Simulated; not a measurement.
# As4Ge, HSE06 with spin-orbit coupling: a self-consistent calculation at fixed positions

Program: an electronic-structure code (development build), plane waves with its own PAW datasets. The cell is a known structure type with other elements put in, at an estimated volume. It was generated, and needn't be a real material.

## Input

Lengths are in Å, energies in eV and positions fractional. Keys for the starting density, mixing and convergence are left out.

```yaml
crystal:
  lattice:
    - [-3.234316, 3.234316, 3.234316]
    - [3.234316, -3.234316, 3.234316]
    - [3.234316, 3.234316, -3.234316]
  atoms:
    - { symbol: As, position: [0.3496, 0.3496, 0.3496] }
    - { symbol: As, position: [0.6504, 0.0, 0.0] }
    - { symbol: As, position: [0.0, 0.0, 0.6504] }
    - { symbol: As, position: [0.0, 0.6504, 0.0] }
    - { symbol: Ge, position: [0.0, 0.0, 0.0] }
kpoints:
  mp_grid: { grid: [2, 2, 2], shift: [0, 0, 0] }
magnetization:
  noncollinear: true
  spin_orbit: true
scf:
  occupations: { method: fermi_dirac }
hamiltonian:
  pseudopotentials: { kind: paw_fr }
  xc: hse06
basis:
  ecutwfc: 420
```

## Result

The hybrid ran on the mesh above. Its free energy and density were then corrected to a 4×4×4 mesh, by adding the change that a PBE run showed between the two meshes.

- Free energy: -23708.6466 eV per cell, -4741.7293 eV per atom (its zero depends on the PAW datasets)
- Valence electrons: 74
- k-points at the start of the run: 3
- Spin: spinor wavefunctions, with every site's spin moment under 0.01 μB

Electrons near each atom are the smooth valence density's integral over a sphere (radii in Å: As 1.40, Ge 1.40). The spheres may overlap, only waves up to 11 Å⁻¹ are summed, and the values aren't ionic charges.

| Atom | Electrons |
|---|---|
| As 1 | 14.19 |
| As 2 | 14.19 |
| As 3 | 14.19 |
| As 4 | 14.19 |
| Ge 5 | 15.54 |

Long-wave Fourier components of the smooth valence density, as its integral over the cell times exp(-iG·r), in electrons:

| h k l | d, Å | Re | Im |
|---|---|---|---|
| 0 0 1 | 4.574 | 21.8 | 0.00 |
| 0 1 0 | 4.574 | 21.8 | 0.00 |
| 0 1 -1 | 4.574 | 21.8 | 0.00 |
| 1 0 0 | 4.574 | 21.8 | 0.00 |
| 1 0 -1 | 4.574 | 21.8 | 0.00 |
| 1 -1 0 | 4.574 | 21.8 | 0.00 |
| 1 1 -1 | 3.234 | -14.3 | 0.00 |
| 1 -1 1 | 3.234 | -14.3 | 0.00 |
| 1 -1 -1 | 3.234 | -14.3 | 0.00 |
| 0 1 1 | 2.641 | 4.63 | 23.4 |
| 0 1 -2 | 2.641 | 4.63 | 23.4 |
| 0 2 -1 | 2.641 | 4.63 | -23.4 |
| 1 0 1 | 2.641 | 4.63 | 23.4 |
| 1 0 -2 | 2.641 | 4.63 | 23.4 |

This state isn't known to be the ground state.
